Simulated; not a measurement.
# Na2CuC2F6, a composed functional +U: a self-consistent calculation at fixed positions

Program: an electronic-structure code (development build), plane waves with its own PAW datasets. The cell is a known structure type with other elements put in, at an estimated volume. It was generated, and needn't be a real material.

## Input

Lengths are in Å, energies in eV and positions fractional. Keys for the starting density, mixing and convergence are left out.

```yaml
crystal:
  lattice:
    - [2.60546971, 4.51280509, 0.0]
    - [-2.60546971, 4.51280509, 0.0]
    - [0.0, -3.008533, 5.7672237]
  atoms:
    - { symbol: Na, position: [0.20144, 0.20144, 0.60432] }
    - { symbol: Na, position: [0.79856, 0.79856, 0.39568] }
    - { symbol: Cu, position: [0.0, 0.0, 0.0] }
    - { symbol: C, position: [0.59049, 0.59049, 0.77147] }
    - { symbol: C, position: [0.40951, 0.40951, 0.22853] }
    - { symbol: F, position: [0.79945, 0.29894, 0.76823] }
    - { symbol: F, position: [0.66984, 0.79945, 0.76823] }
    - { symbol: F, position: [0.29894, 0.66984, 0.76823] }
    - { symbol: F, position: [0.20055, 0.70106, 0.23177] }
    - { symbol: F, position: [0.33016, 0.20055, 0.23177] }
    - { symbol: F, position: [0.70106, 0.33016, 0.23177] }
kpoints:
  mp_grid: { grid: [4, 4, 3], shift: [0.0, 0.0, 0.0] }
magnetization:
  spin_polarized: false
scf:
  occupations: { method: fermi_dirac, width: 0.0313 }
  lower_state_search: "off"
hamiltonian:
  pseudopotentials: { kind: paw }
  xc:
    exchange: { pbe: { weight: 1.0, kappa: 0.808, mu: 0.2158 } }
    correlation: pbe
  hubbard:
    projectors: all-electron-ortho-atomic
    sites: [{ species: Cu, l: d, u_eff: 1.67 }]
basis:
  ecutwfc: 420
```

## Result

- Free energy: -14929.6626 eV per cell, -1357.2421 eV per atom (its zero depends on the PAW datasets)
- Energy extrapolated to zero smearing: -14929.6458 eV per cell
- Valence electrons: 87
- k-points at the start of the run: 26
- Spin: not polarised

Electrons near each atom are the smooth valence density's integral over a sphere (radii in Å: Na 1.40, Cu 1.40, C 1.06, F 0.96). The spheres may overlap, only waves up to 11 Å⁻¹ are summed, and the values aren't ionic charges.

| Atom | Electrons |
|---|---|
| Na 1 | 8.25 |
| Na 2 | 8.25 |
| Cu 3 | 18.40 |
| C 4 | 5.36 |
| C 5 | 5.36 |
| F 6 | 6.86 |
| F 7 | 6.86 |
| F 8 | 6.86 |
| F 9 | 6.86 |
| F 10 | 6.86 |
| F 11 | 6.86 |

Eigenvalues of the Hubbard occupation matrices (for one spin):

- Cu 3 3d: 0.99 0.99 1.00 1.00 1.00

Long-wave Fourier components of the smooth valence density, as its integral over the cell times exp(-iG·r), in electrons:

| h k l | d, Å | Re | Im |
|---|---|---|---|
| 0 0 1 | 5.767 | 10.3 | 0.00 |
| 0 1 0 | 4.367 | 10.2 | 0.00 |
| 1 0 0 | 4.367 | 10.2 | 0.00 |
| 1 1 -1 | 4.367 | 10.2 | 0.00 |
| 0 1 -1 | 4.001 | 16.3 | 0.00 |
| 1 0 -1 | 4.001 | 16.3 | 0.00 |
| 1 1 0 | 4.001 | 16.3 | 0.00 |
| 0 1 1 | 3.123 | 6.65 | 0.00 |
| 1 0 1 | 3.123 | 6.65 | 0.00 |
| 1 1 -2 | 3.123 | 6.65 | 0.00 |
| 0 0 2 | 2.884 | -16.2 | 0.00 |
| 0 1 -2 | 2.746 | 36.9 | 0.00 |
| 1 0 -2 | 2.746 | 36.9 | 0.00 |
| 1 1 1 | 2.746 | 36.9 | 0.00 |

This state isn't known to be the ground state.
